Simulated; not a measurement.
# Se3In2, r2SCAN: a self-consistent calculation at fixed positions

Program: an electronic-structure code (development build), plane waves with its own PAW datasets. The cell is a crystal's, with a point defect. It was generated, and needn't be a real material.

## Input

Lengths are in Å, energies in eV and positions fractional. Keys for the starting density, mixing and convergence are left out.

```yaml
crystal:
  lattice:
    - [2.067825, 3.534233, -0.07474]
    - [-2.058691, 3.52896, -0.022356]
    - [-2.188536, 1.038865, 9.92359]
  atoms:
    - { symbol: Se, position: [0.381222, 0.239585, 0.203661] }
    - { symbol: In, position: [0.605285, 0.79219, 0.794092] }
    - { symbol: In, position: [0.235464, 0.569542, 0.656112] }
    - { symbol: Se, position: [0.738913, 0.458031, 0.328579] }
    - { symbol: Se, position: [0.01777, 0.97649, 0.014711] }
kpoints:
  mp_grid: { grid: [5, 5, 2], shift: [0.5, 0.5, 0.0] }
magnetization:
  spin_polarized: false
scf:
  occupations: { method: fermi_dirac }
  lower_state_search: "off"
hamiltonian:
  pseudopotentials: { kind: paw }
  xc: r2scan
basis:
  ecutwfc: 500
```

## Result

- Free energy: -27656.2506 eV per cell, -5531.2501 eV per atom (its zero depends on the PAW datasets)
- Energy extrapolated to zero smearing: -27656.1932 eV per cell
- Valence electrons: 74
- k-points at the start of the run: 26
- Spin: not polarised

Electrons near each atom are the smooth valence density's integral over a sphere (radii in Å: Se 1.40, In 1.40). The spheres may overlap, only waves up to 11 Å⁻¹ are summed, and the values aren't ionic charges.

| Atom | Electrons |
|---|---|
| Se 1 | 14.72 |
| In 2 | 11.47 |
| In 3 | 11.47 |
| Se 4 | 14.81 |
| Se 5 | 14.75 |

Long-wave Fourier components of the smooth valence density, as its integral over the cell times exp(-iG·r), in electrons:

| h k l | d, Å | Re | Im |
|---|---|---|---|
| 0 0 1 | 9.908 | 9.00 | -7.72 |
| 0 0 2 | 4.954 | -18.0 | -2.71 |
| 0 1 1 | 3.537 | -2.49 | 4.12 |
| 1 0 0 | 3.525 | -3.66 | -0.72 |
| 1 1 0 | 3.517 | 3.32 | 0.21 |
| 1 0 -1 | 3.495 | 2.76 | -5.22 |
| 0 1 0 | 3.455 | -4.26 | -1.37 |
| 1 1 1 | 3.414 | 0.30 | 1.85 |
| 0 0 3 | 3.303 | 15.9 | 1.17 |
| 1 1 -1 | 3.223 | 7.53 | 2.63 |
| 0 1 2 | 3.220 | 13.1 | 0.96 |
| 1 0 1 | 3.171 | 11.4 | -0.95 |
| 1 0 -2 | 3.107 | 46.0 | -0.09 |
| 0 1 -1 | 3.043 | 42.9 | -3.71 |

This state isn't known to be the ground state.
